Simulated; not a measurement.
# Nd2NO3Al, PBE: a self-consistent calculation at fixed positions

Program: an electronic-structure code (development build), plane waves with its own PAW datasets. The cell is strained, with displaced atoms. It was generated, and needn't be a real material.

## Input

Lengths are in Å, energies in eV and positions fractional. Keys for the starting density, mixing and convergence are left out.

```yaml
crystal:
  lattice:
    - [-0.03814, 3.55612, -0.038847]
    - [3.621789, -0.03814, -0.018147]
    - [1.822515, 1.824687, -6.386456]
  atoms:
    - { symbol: Nd, position: [0.659835, 0.664017, 0.692809], spin: 3.0 }
    - { symbol: "N", position: [0.178674, 0.170313, 0.672758] }
    - { symbol: O, position: [0.505394, 0.011597, 0.987773] }
    - { symbol: O, position: [0.999912, 0.502064, 0.984818] }
    - { symbol: Al, position: [0.999098, 0.006154, 0.000912] }
    - { symbol: O, position: [0.828593, 0.837541, 0.333309] }
    - { symbol: Nd, position: [0.365119, 0.39037, 0.272158], spin: 3.0 }
kpoints:
  mp_grid: { grid: [5, 5, 3], shift: [0.5, 0.0, 0.0] }
magnetization:
  spin_polarized: true
scf:
  occupations: { method: cold, width: 0.12 }
hamiltonian:
  pseudopotentials: { kind: paw }
  xc: pbe
basis:
  ecutwfc: 420
```

## Result

- Free energy: -17296.1521 eV per cell, -2470.8789 eV per atom (its zero depends on the PAW datasets)
- Energy extrapolated to zero smearing: -17296.1630 eV per cell
- Valence electrons: 54
- k-points at the start of the run: 38
- Spin: collinear
- Total spin moment of the cell: about 6.0 μB

Electrons near each atom are the smooth valence density's integral over a sphere (radii in Å: Nd 1.40, N 1.02, O 0.95, Al 1.40). The spheres may overlap, only waves up to 11 Å⁻¹ are summed, and the values aren't ionic charges. The spin moments are the program's own, from other spheres that don't overlap.

| Atom | Electrons | Spin moment, μB |
|---|---|---|
| Nd 1 | 11.65 | 2.79 |
| N 2 | 4.83 | -0.15 |
| O 3 | 5.90 | -0.02 |
| O 4 | 5.88 | -0.02 |
| Al 5 | 4.58 | 0.00 |
| O 6 | 5.71 | -0.04 |
| Nd 7 | 11.63 | 3.03 |

Long-wave Fourier components of the smooth valence density, as its integral over the cell times exp(-iG·r), in electrons:

| h k l | d, Å | Re | Im |
|---|---|---|---|
| 0 0 1 | 6.357 | 2.69 | -0.31 |
| 0 1 1 | 3.492 | -3.59 | -0.86 |
| 0 1 0 | 3.473 | -4.78 | 2.08 |
| 1 0 1 | 3.443 | -4.00 | -1.01 |
| 1 0 0 | 3.405 | -4.42 | 1.62 |
| 0 0 2 | 3.178 | -6.63 | -0.20 |
| 0 1 2 | 2.767 | 3.92 | 0.54 |
| 1 0 2 | 2.753 | 3.37 | 2.19 |
| 0 1 -1 | 2.739 | 2.85 | -3.03 |
| 1 0 -1 | 2.695 | 3.27 | -1.92 |
| 1 -1 0 | 2.564 | 9.64 | 0.84 |
| 1 1 1 | 2.510 | 9.19 | -2.03 |
| 1 -1 1 | 2.385 | -12.0 | -2.07 |
| 1 -1 -1 | 2.371 | -13.8 | 1.33 |

A later search on this cell and these settings reached a state 1.7 meV per atom lower, so the state above isn't the ground state. An open f shell has many self-consistent states, and a run often ends in a higher one.
